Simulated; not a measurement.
# Al2Ag2, PBEsol: a self-consistent calculation at fixed positions

Program: an electronic-structure code (development build), plane waves with its own PAW datasets. The cell matches entry 1546733 of the Crystallography Open Database, at 1.017 times its volume per atom.

## Input

Lengths are in Å, energies in eV and positions fractional. Keys for the starting density, mixing and convergence are left out.

```yaml
crystal:
  lattice:
    - [2.99217, 0.0, 0.0]
    - [-1.496085, 2.591308, 0.0]
    - [-1.496085, 0.863769, 9.011695]
  atoms:
    - { symbol: Al, position: [0.37457, 0.62543, 0.12371] }
    - { symbol: Al, position: [0.62543, 0.37457, 0.87629] }
    - { symbol: Ag, position: [0.8782, 0.1218, 0.6346] }
    - { symbol: Ag, position: [0.1218, 0.8782, 0.3654] }
kpoints:
  mp_grid: { grid: [7, 7, 2], shift: [0.0, 0.0, 0.5] }
magnetization:
  spin_polarized: false
scf:
  occupations: { method: fermi_dirac, width: 0.0122 }
  lower_state_search: "off"
hamiltonian:
  pseudopotentials: { kind: paw }
  xc: pbesol
basis:
  ecutwfc: 420
```

## Result

- Free energy: -16093.8272 eV per cell, -4023.4568 eV per atom (its zero depends on the PAW datasets)
- Energy extrapolated to zero smearing: -16093.8268 eV per cell
- Valence electrons: 44
- k-points at the start of the run: 28
- Spin: not polarised

Electrons near each atom are the smooth valence density's integral over a sphere (radii in Å: Al 1.40, Ag 1.40). The spheres may overlap, only waves up to 11 Å⁻¹ are summed, and the values aren't ionic charges.

| Atom | Electrons |
|---|---|
| Al 1 | 2.05 |
| Al 2 | 2.05 |
| Ag 3 | 18.08 |
| Ag 4 | 18.08 |

Long-wave Fourier components of the smooth valence density, as its integral over the cell times exp(-iG·r), in electrons:

| h k l | d, Å | Re | Im |
|---|---|---|---|
| 0 0 1 | 9.012 | -20.4 | 0.00 |
| 0 0 2 | 4.506 | -3.70 | 0.00 |
| 0 0 3 | 3.004 | 20.2 | 0.00 |
| 0 1 0 | 2.579 | 15.8 | 0.00 |
| 1 0 0 | 2.579 | 15.8 | 0.00 |
| 1 -1 -1 | 2.579 | 15.8 | 0.00 |
| 0 1 1 | 2.545 | 0.90 | 0.00 |
| 1 0 -1 | 2.545 | 0.90 | 0.00 |
| 1 -1 0 | 2.545 | 0.90 | 0.00 |
| 0 1 -1 | 2.420 | -20.9 | 0.00 |
| 1 0 1 | 2.420 | -20.9 | 0.00 |
| 1 -1 -2 | 2.420 | -20.9 | 0.00 |
| 0 1 2 | 2.337 | -15.6 | 0.00 |
| 1 0 -2 | 2.337 | -15.6 | 0.00 |

This state isn't known to be the ground state.
